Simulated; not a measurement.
# Cs3GaF6, r2SCAN: a self-consistent calculation at fixed positions

Program: an electronic-structure code (development build), plane waves with its own PAW datasets. The cell is strained, with displaced atoms. It was generated, and needn't be a real material.

## Input

Lengths are in Å, energies in eV and positions fractional. Keys for the starting density, mixing and convergence are left out.

```yaml
crystal:
  lattice:
    - [-0.003076, 4.807834, 4.742073]
    - [4.630848, 0.08927, 4.649727]
    - [4.737128, 4.821767, -0.017009]
  atoms:
    - { symbol: Cs, position: [0.754831, 0.737675, 0.749871] }
    - { symbol: Cs, position: [0.249783, 0.241564, 0.249899] }
    - { symbol: Cs, position: [0.997532, 0.007833, 0.998137] }
    - { symbol: Ga, position: [0.491985, 0.49918, 0.506587] }
    - { symbol: F, position: [0.314901, 0.714568, 0.69726] }
    - { symbol: F, position: [0.716042, 0.292899, 0.703551] }
    - { symbol: F, position: [0.714248, 0.293763, 0.267028] }
    - { symbol: F, position: [0.307221, 0.712185, 0.291217] }
    - { symbol: F, position: [0.717248, 0.704592, 0.291058] }
    - { symbol: F, position: [0.284911, 0.294513, 0.715145] }
kpoints:
  mp_grid: { grid: [4, 4, 3], shift: [0.0, 0.0, 0.0] }
magnetization:
  spin_polarized: false
scf:
  occupations: { method: fermi_dirac }
  lower_state_search: "off"
hamiltonian:
  pseudopotentials: { kind: paw }
  xc: r2scan
basis:
  ecutwfc: 500
```

## Result

- Free energy: -25719.0405 eV per cell, -2571.9040 eV per atom (its zero depends on the PAW datasets)
- Energy extrapolated to zero smearing: -25719.0405 eV per cell
- Valence electrons: 82
- k-points at the start of the run: 26
- Spin: not polarised

Electrons near each atom are the smooth valence density's integral over a sphere (radii in Å: Cs 1.40, Ga 1.40, F 0.96). The spheres may overlap, only waves up to 11 Å⁻¹ are summed, and the values aren't ionic charges.

| Atom | Electrons |
|---|---|
| Cs 1 | 6.66 |
| Cs 2 | 6.67 |
| Cs 3 | 6.76 |
| Ga 4 | 12.57 |
| F 5 | 6.74 |
| F 6 | 6.72 |
| F 7 | 6.72 |
| F 8 | 6.73 |
| F 9 | 6.72 |
| F 10 | 6.73 |

Long-wave Fourier components of the smooth valence density, as its integral over the cell times exp(-iG·r), in electrons:

| h k l | d, Å | Re | Im |
|---|---|---|---|
| 0 0 1 | 5.503 | -14.5 | 0.16 |
| 1 0 0 | 5.481 | -15.3 | 0.28 |
| 1 1 1 | 5.474 | -14.3 | 0.13 |
| 0 1 0 | 5.339 | -15.3 | -0.22 |
| 1 0 1 | 4.769 | 20.2 | 0.95 |
| 1 1 0 | 4.703 | 19.6 | -2.81 |
| 0 1 1 | 4.684 | 19.6 | -2.51 |
| 1 1 2 | 3.379 | 11.6 | -1.03 |
| 2 1 1 | 3.376 | 11.9 | 1.44 |
| 1 0 -1 | 3.358 | 11.6 | 1.60 |
| 0 1 -1 | 3.322 | 11.5 | -0.85 |
| 1 -1 0 | 3.305 | 11.8 | 1.18 |
| 1 2 1 | 3.280 | 10.7 | 0.26 |
| 2 1 2 | 2.892 | -0.64 | -1.14 |

This state isn't known to be the ground state.
